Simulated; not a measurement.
# Co2Fe4O8, PBE +U: a self-consistent calculation at fixed positions

Program: an electronic-structure code (development build), plane waves with its own PAW datasets. The cell is a known structure type with other elements put in, at an estimated volume. It was generated, and needn't be a real material.

## Input

Lengths are in Å, energies in eV and positions fractional. Keys for the starting density, mixing and convergence are left out.

```yaml
crystal:
  lattice:
    - [0.0, 4.105602, 4.105602]
    - [4.105602, 0.0, 4.105602]
    - [4.105602, 4.105602, 0.0]
  atoms:
    - { symbol: Co, position: [0.125, 0.125, 0.125], spin: 3.0 }
    - { symbol: Co, position: [0.875, 0.875, 0.875], spin: 3.0 }
    - { symbol: Fe, position: [0.5, 0.5, 0.5], spin: -4.0 }
    - { symbol: Fe, position: [0.0, 0.5, 0.5], spin: -4.0 }
    - { symbol: Fe, position: [0.5, 0.5, 0.0], spin: -4.0 }
    - { symbol: Fe, position: [0.5, 0.0, 0.5], spin: -4.0 }
    - { symbol: O, position: [0.2605, 0.2605, 0.2605] }
    - { symbol: O, position: [0.2815, 0.7395, 0.7395] }
    - { symbol: O, position: [0.2605, 0.2605, 0.7185] }
    - { symbol: O, position: [0.7395, 0.2815, 0.7395] }
    - { symbol: O, position: [0.7185, 0.2605, 0.2605] }
    - { symbol: O, position: [0.7395, 0.7395, 0.7395] }
    - { symbol: O, position: [0.2605, 0.7185, 0.2605] }
    - { symbol: O, position: [0.7395, 0.7395, 0.2815] }
kpoints:
  mp_grid: { grid: [4, 4, 4], shift: [0.0, 0.0, 0.0] }
magnetization:
  spin_polarized: true
scf:
  occupations: { method: cold, width: 0.1176 }
hamiltonian:
  pseudopotentials: { kind: paw }
  xc: pbe
  hubbard:
    sites:
      - { species: Co, l: d, u_eff: 1.2 }
      - { species: Fe, l: d, u_eff: 6.89 }
    projectors: all-electron-ortho-atomic
basis:
  ecutwfc: 420
```

## Result

- Free energy: -32696.8010 eV per cell, -2335.4858 eV per atom (its zero depends on the PAW datasets)
- Energy extrapolated to zero smearing: -32696.8010 eV per cell
- Valence electrons: 146
- k-points at the start of the run: 8
- Spin: collinear
- Total spin moment of the cell: about -14.0 μB

Electrons near each atom are the smooth valence density's integral over a sphere (radii in Å: Co 1.39, Fe 1.40, O 0.95). The spheres may overlap, only waves up to 11 Å⁻¹ are summed, and the values aren't ionic charges. The spin moments are the program's own, from other spheres that don't overlap.

| Atom | Electrons | Spin moment, μB |
|---|---|---|
| Co 1 | 16.98 | 2.22 |
| Co 2 | 16.98 | 2.22 |
| Fe 3 | 16.24 | -3.93 |
| Fe 4 | 16.24 | -3.93 |
| Fe 5 | 16.24 | -3.93 |
| Fe 6 | 16.24 | -3.93 |
| O 7 | 5.82 | -0.20 |
| O 8 | 5.82 | -0.20 |
| O 9 | 5.82 | -0.20 |
| O 10 | 5.82 | -0.20 |
| O 11 | 5.82 | -0.20 |
| O 12 | 5.82 | -0.20 |
| O 13 | 5.82 | -0.20 |
| O 14 | 5.82 | -0.20 |

Long-wave Fourier components of the smooth valence density, as its integral over the cell times exp(-iG·r), in electrons:

| h k l | d, Å | Re | Im |
|---|---|---|---|
| 0 0 1 | 4.741 | -10.4 | 0.00 |
| 0 1 0 | 4.741 | -10.4 | 0.00 |
| 1 0 0 | 4.741 | -10.4 | 0.00 |
| 1 1 1 | 4.741 | 10.4 | 0.00 |
| 0 1 -1 | 2.903 | 25.1 | 0.00 |
| 1 0 -1 | 2.903 | 25.1 | 0.00 |
| 1 1 2 | 2.903 | -25.1 | 0.00 |
| 1 2 1 | 2.903 | -25.1 | 0.00 |
| 1 -1 0 | 2.903 | 25.1 | 0.00 |
| 2 1 1 | 2.903 | -25.1 | 0.00 |
| 1 1 -1 | 2.476 | 34.6 | 0.00 |
| 1 2 0 | 2.476 | -34.6 | 0.00 |
| 2 1 0 | 2.476 | -34.6 | 0.00 |
| 2 2 1 | 2.476 | -34.6 | 0.00 |

This state isn't known to be the ground state.
